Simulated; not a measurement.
# MgCl2O2H4, r2SCANh: a self-consistent calculation at fixed positions

Program: an electronic-structure code (development build), plane waves with its own PAW datasets. The cell is strained, with displaced atoms. It was generated, and needn't be a real material.

## Input

Lengths are in Å, energies in eV and positions fractional. Keys for the starting density, mixing and convergence are left out.

```yaml
crystal:
  lattice:
    - [3.844329, 4.425021, 0.0171]
    - [3.795081, -4.38246, -0.02481]
    - [0.5913, -0.014394, -3.745159]
  atoms:
    - { symbol: Mg, position: [0.976889, 0.003228, 0.965343] }
    - { symbol: Cl, position: [0.235525, 0.240242, 0.429668] }
    - { symbol: Cl, position: [0.774191, 0.760068, 0.543949] }
    - { symbol: O, position: [0.2472, 0.782014, 0.982537] }
    - { symbol: O, position: [0.761543, 0.238241, 0.998822] }
    - { symbol: H, position: [0.389808, 0.772429, 0.850747] }
    - { symbol: H, position: [0.213601, 0.600202, 0.144359] }
    - { symbol: H, position: [0.618066, 0.220217, 0.122764] }
    - { symbol: H, position: [0.78978, 0.393599, 0.842915] }
kpoints:
  mp_grid: { grid: [2, 2, 4], shift: [0, 0, 0] }
magnetization:
  spin_polarized: false
scf:
  occupations: { method: methfessel_paxton, width: 0.0266 }
hamiltonian:
  pseudopotentials: { kind: paw }
  xc: r2scanh
basis:
  ecutwfc: 500
```

## Result

The hybrid ran on the mesh above. Its free energy and density were then corrected to a 3×3×5 mesh, by adding the change that an r2SCAN run showed between the two meshes.

- Free energy: -5301.0824 eV per cell, -589.0092 eV per atom (its zero depends on the PAW datasets)
- Valence electrons: 40
- k-points at the start of the run: 12
- Spin: not polarised

Electrons near each atom are the smooth valence density's integral over a sphere (radii in Å: Mg 1.40, Cl 1.28, O 0.95, H 0.66). The spheres may overlap, only waves up to 11 Å⁻¹ are summed, and the values aren't ionic charges.

| Atom | Electrons |
|---|---|
| Mg 1 | 9.05 |
| Cl 2 | 6.24 |
| Cl 3 | 6.27 |
| O 4 | 5.92 |
| O 5 | 6.09 |
| H 6 | 1.11 |
| H 7 | 0.69 |
| H 8 | 1.20 |
| H 9 | 0.94 |

Long-wave Fourier components of the smooth valence density, as its integral over the cell times exp(-iG·r), in electrons:

| h k l | d, Å | Re | Im |
|---|---|---|---|
| 1 0 0 | 5.765 | 9.72 | 1.14 |
| 0 1 0 | 5.694 | 9.97 | -0.28 |
| 1 -1 0 | 4.403 | 5.67 | 0.74 |
| 1 1 0 | 3.772 | 9.79 | 0.33 |
| 0 0 1 | 3.744 | 10.4 | 1.63 |
| 0 1 1 | 3.325 | 4.06 | 1.09 |
| 1 0 1 | 3.317 | 3.34 | 2.44 |
| 1 0 -1 | 2.989 | 8.50 | -0.61 |
| 0 1 -1 | 2.964 | 10.4 | -2.11 |
| 1 1 1 | 2.894 | 22.7 | 2.45 |
| 2 0 0 | 2.883 | -9.38 | 2.91 |
| 1 -1 -1 | 2.866 | -9.07 | 0.60 |
| 0 2 0 | 2.847 | -8.68 | 0.79 |
| 1 -1 1 | 2.839 | -8.92 | 1.45 |

This state isn't known to be the ground state.
